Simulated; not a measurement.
# SrFeO2, PBE +U: a self-consistent calculation at fixed positions

Program: an electronic-structure code (development build), plane waves with its own PAW datasets. The cell is strained, with displaced atoms. It was generated, and needn't be a real material.

## Input

Lengths are in Å, energies in eV and positions fractional. Keys for the starting density, mixing and convergence are left out.

```yaml
crystal:
  lattice:
    - [3.957801, 0.023823, 0.000325]
    - [0.023823, 3.908893, -0.028635]
    - [0.000283, -0.024931, 3.418128]
  atoms:
    - { symbol: Sr, position: [0.495299, 0.505918, 0.526543] }
    - { symbol: Fe, position: [0.974298, 0.028367, 0.007634] }
    - { symbol: O, position: [0.507632, 0.996705, 0.982226] }
    - { symbol: O, position: [0.025433, 0.465334, 0.987847] }
kpoints:
  mp_grid: { grid: [5, 5, 5], shift: [0.0, 0.0, 0.0] }
magnetization:
  spin_polarized: true
scf:
  occupations: { method: gaussian, width: 0.1279 }
hamiltonian:
  pseudopotentials: { kind: paw }
  xc: pbe
  hubbard:
    projectors: all-electron-ortho-atomic
    sites: [{ species: Fe, l: d, u_eff: 2.67 }]
basis:
  ecutwfc: 420
```

## Result

- Free energy: -9160.4443 eV per cell, -2290.1111 eV per atom (its zero depends on the PAW datasets)
- Energy extrapolated to zero smearing: -9160.4398 eV per cell
- Valence electrons: 38
- k-points at the start of the run: 63
- Spin: collinear
- Total spin moment of the cell: about 3.7 μB

Electrons near each atom are the smooth valence density's integral over a sphere (radii in Å: Sr 1.40, Fe 1.40, O 0.95). The spheres may overlap, only waves up to 11 Å⁻¹ are summed, and the values aren't ionic charges. The spin moments are the program's own, from other spheres that don't overlap.

| Atom | Electrons | Spin moment, μB |
|---|---|---|
| Sr 1 | 8.19 | 0.00 |
| Fe 2 | 16.33 | 2.87 |
| O 3 | 5.73 | 0.12 |
| O 4 | 5.77 | 0.14 |

Eigenvalues of the Hubbard occupation matrices (spin up; spin down):

- Fe 2 3d: 0.92 0.94 0.99 1.00 1.00; 0.10 0.14 0.18 0.23 0.84

Long-wave Fourier components of the smooth valence density, as its integral over the cell times exp(-iG·r), in electrons:

| h k l | d, Å | Re | Im |
|---|---|---|---|
| 1 0 0 | 3.958 | 6.45 | 1.33 |
| 0 1 0 | 3.908 | 6.62 | -3.07 |
| 0 0 1 | 3.418 | 16.4 | 1.25 |
| 1 1 0 | 2.798 | 6.55 | -0.35 |
| 1 -1 0 | 2.764 | 6.16 | 5.82 |
| 0 1 -1 | 2.592 | 14.0 | -1.79 |
| 1 0 1 | 2.587 | 14.0 | 0.05 |
| 1 0 -1 | 2.586 | 13.7 | 2.57 |
| 0 1 1 | 2.554 | 13.7 | -3.67 |
| 1 1 -1 | 2.176 | -0.48 | 0.38 |
| 1 -1 1 | 2.160 | -0.69 | 3.74 |
| 1 1 1 | 2.154 | -0.41 | -0.84 |
| 1 -1 -1 | 2.138 | -0.64 | 4.81 |
| 2 0 0 | 1.979 | 16.1 | 1.59 |

This state isn't known to be the ground state.
